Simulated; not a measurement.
# Ti4Ge4Dy4, PBEsol: a self-consistent calculation at fixed positions

Program: an electronic-structure code (development build), plane waves with its own PAW datasets. The cell is strained, with displaced atoms. It was generated, and needn't be a real material.

## Input

Lengths are in Å, energies in eV and positions fractional. Keys for the starting density, mixing and convergence are left out.

```yaml
crystal:
  lattice:
    - [7.958637, 0.0539, -0.087814]
    - [0.02695, 3.952919, 0.014387]
    - [-0.082786, 0.027127, 7.518861]
  atoms:
    - { symbol: Ti, position: [0.375142, 0.238056, 0.003637] }
    - { symbol: Ti, position: [0.885918, 0.247244, 0.002202] }
    - { symbol: Ti, position: [0.120404, 0.735682, 0.998519] }
    - { symbol: Ti, position: [0.62907, 0.766529, 0.99821] }
    - { symbol: Ge, position: [0.120256, 0.26902, 0.255205] }
    - { symbol: Ge, position: [0.63034, 0.250085, 0.262266] }
    - { symbol: Ge, position: [0.369166, 0.72845, 0.733003] }
    - { symbol: Ge, position: [0.873664, 0.741469, 0.744289] }
    - { symbol: Dy, position: [0.127996, 0.261355, 0.648027] }
    - { symbol: Dy, position: [0.624727, 0.293822, 0.659294] }
    - { symbol: Dy, position: [0.370281, 0.774784, 0.345754] }
    - { symbol: Dy, position: [0.874213, 0.732183, 0.354272] }
kpoints:
  mp_grid: { grid: [3, 5, 3], shift: [0.5, 0.0, 0.5] }
magnetization:
  spin_polarized: false
scf:
  occupations: { method: fermi_dirac, width: 0.013 }
  lower_state_search: "off"
hamiltonian:
  pseudopotentials: { kind: paw }
  xc: pbesol
basis:
  ecutwfc: 420
```

## Result

- Free energy: -68886.9093 eV per cell, -5740.5758 eV per atom (its zero depends on the PAW datasets)
- Energy extrapolated to zero smearing: -68886.8482 eV per cell
- Valence electrons: 184
- k-points at the start of the run: 23
- Spin: not polarised

Electrons near each atom are the smooth valence density's integral over a sphere (radii in Å: Ti 1.40, Ge 1.40, Dy 1.40). The spheres may overlap, only waves up to 11 Å⁻¹ are summed, and the values aren't ionic charges.

| Atom | Electrons |
|---|---|
| Ti 1 | 10.87 |
| Ti 2 | 10.97 |
| Ti 3 | 10.97 |
| Ti 4 | 10.87 |
| Ge 5 | 13.25 |
| Ge 6 | 13.17 |
| Ge 7 | 13.21 |
| Ge 8 | 13.23 |
| Dy 9 | 18.01 |
| Dy 10 | 18.03 |
| Dy 11 | 17.98 |
| Dy 12 | 18.01 |

Long-wave Fourier components of the smooth valence density, as its integral over the cell times exp(-iG·r), in electrons:

| h k l | d, Å | Re | Im |
|---|---|---|---|
| 1 0 0 | 7.957 | 1.86 | -0.37 |
| 0 0 1 | 7.517 | -1.78 | 0.27 |
| 1 0 -1 | 5.526 | 0.84 | 1.41 |
| 1 0 1 | 5.405 | 0.30 | -0.19 |
| 2 0 0 | 3.978 | -1.38 | -0.06 |
| 0 1 0 | 3.953 | -7.05 | 0.23 |
| 0 0 2 | 3.759 | -28.6 | -0.52 |
| 1 1 0 | 3.559 | -2.81 | -2.46 |
| 2 0 -1 | 3.549 | -1.99 | -0.45 |
| 1 -1 0 | 3.521 | -2.00 | -2.31 |
| 0 1 1 | 3.509 | 6.10 | -6.42 |
| 0 1 -1 | 3.488 | 0.85 | 4.23 |
| 2 0 1 | 3.485 | 6.27 | -1.41 |
| 1 0 -2 | 3.428 | 4.80 | -1.31 |

This state isn't known to be the ground state.
